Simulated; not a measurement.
# Al2In2Na2, PBE with spin-orbit coupling: a self-consistent calculation at fixed positions

Program: an electronic-structure code (development build), plane waves with its own PAW datasets. The cell is a known structure type with other elements put in, then strained and with its atoms displaced. It was generated, and needn't be a real material.

## Input

Lengths are in Å, energies in eV and positions fractional. Keys for the starting density, mixing and convergence are left out.

```yaml
crystal:
  lattice:
    - [4.325013, 0.004119, 0.006196]
    - [0.004119, 4.351973, 0.006354]
    - [0.011057, 0.011339, 7.73385]
  atoms:
    - { symbol: Al, position: [0.773429, 0.227007, 0.035146] }
    - { symbol: Al, position: [0.228217, 0.776798, 0.971537] }
    - { symbol: In, position: [0.230173, 0.258756, 0.238782] }
    - { symbol: In, position: [0.827905, 0.762331, 0.80247] }
    - { symbol: Na, position: [0.196164, 0.230255, 0.676766] }
    - { symbol: Na, position: [0.730145, 0.727447, 0.327949] }
kpoints:
  mp_grid: { grid: [4, 4, 3], shift: [0.0, 0.5, 0.5] }
magnetization:
  noncollinear: true
  spin_orbit: true
scf:
  occupations: { method: fermi_dirac }
hamiltonian:
  pseudopotentials: { kind: paw_fr }
  xc: pbe
basis:
  ecutwfc: 420
```

## Result

- Free energy: -15245.4416 eV per cell, -2540.9069 eV per atom (its zero depends on the PAW datasets)
- Energy extrapolated to zero smearing: -15245.3984 eV per cell
- Valence electrons: 50
- k-points at the start of the run: 24
- Spin: spinor wavefunctions, with every site's spin moment under 0.01 μB

Electrons near each atom are the smooth valence density's integral over a sphere (radii in Å: Al 1.40, In 1.40, Na 1.40). The spheres may overlap, only waves up to 11 Å⁻¹ are summed, and the values aren't ionic charges.

| Atom | Electrons |
|---|---|
| Al 1 | 2.09 |
| Al 2 | 2.31 |
| In 3 | 11.58 |
| In 4 | 11.79 |
| Na 5 | 8.32 |
| Na 6 | 8.29 |

Long-wave Fourier components of the smooth valence density, as its integral over the cell times exp(-iG·r), in electrons:

| h k l | d, Å | Re | Im |
|---|---|---|---|
| 0 0 1 | 7.734 | 1.60 | -0.58 |
| 0 1 0 | 4.352 | 0.53 | -0.03 |
| 1 0 0 | 4.325 | 7.77 | -0.70 |
| 0 0 2 | 3.867 | -22.8 | 4.51 |
| 0 1 1 | 3.797 | -4.66 | 4.99 |
| 0 1 -1 | 3.788 | 5.89 | -0.76 |
| 1 0 1 | 3.779 | -2.47 | 7.45 |
| 1 0 -1 | 3.770 | 4.73 | -4.24 |
| 1 1 0 | 3.071 | -25.5 | -1.14 |
| 1 -1 0 | 3.065 | 26.8 | -0.42 |
| 0 1 2 | 2.895 | -16.2 | 0.80 |
| 1 0 2 | 2.887 | -19.2 | 1.78 |
| 0 1 -2 | 2.886 | 16.4 | 2.80 |
| 1 0 -2 | 2.879 | 10.5 | 2.58 |

This state isn't known to be the ground state.
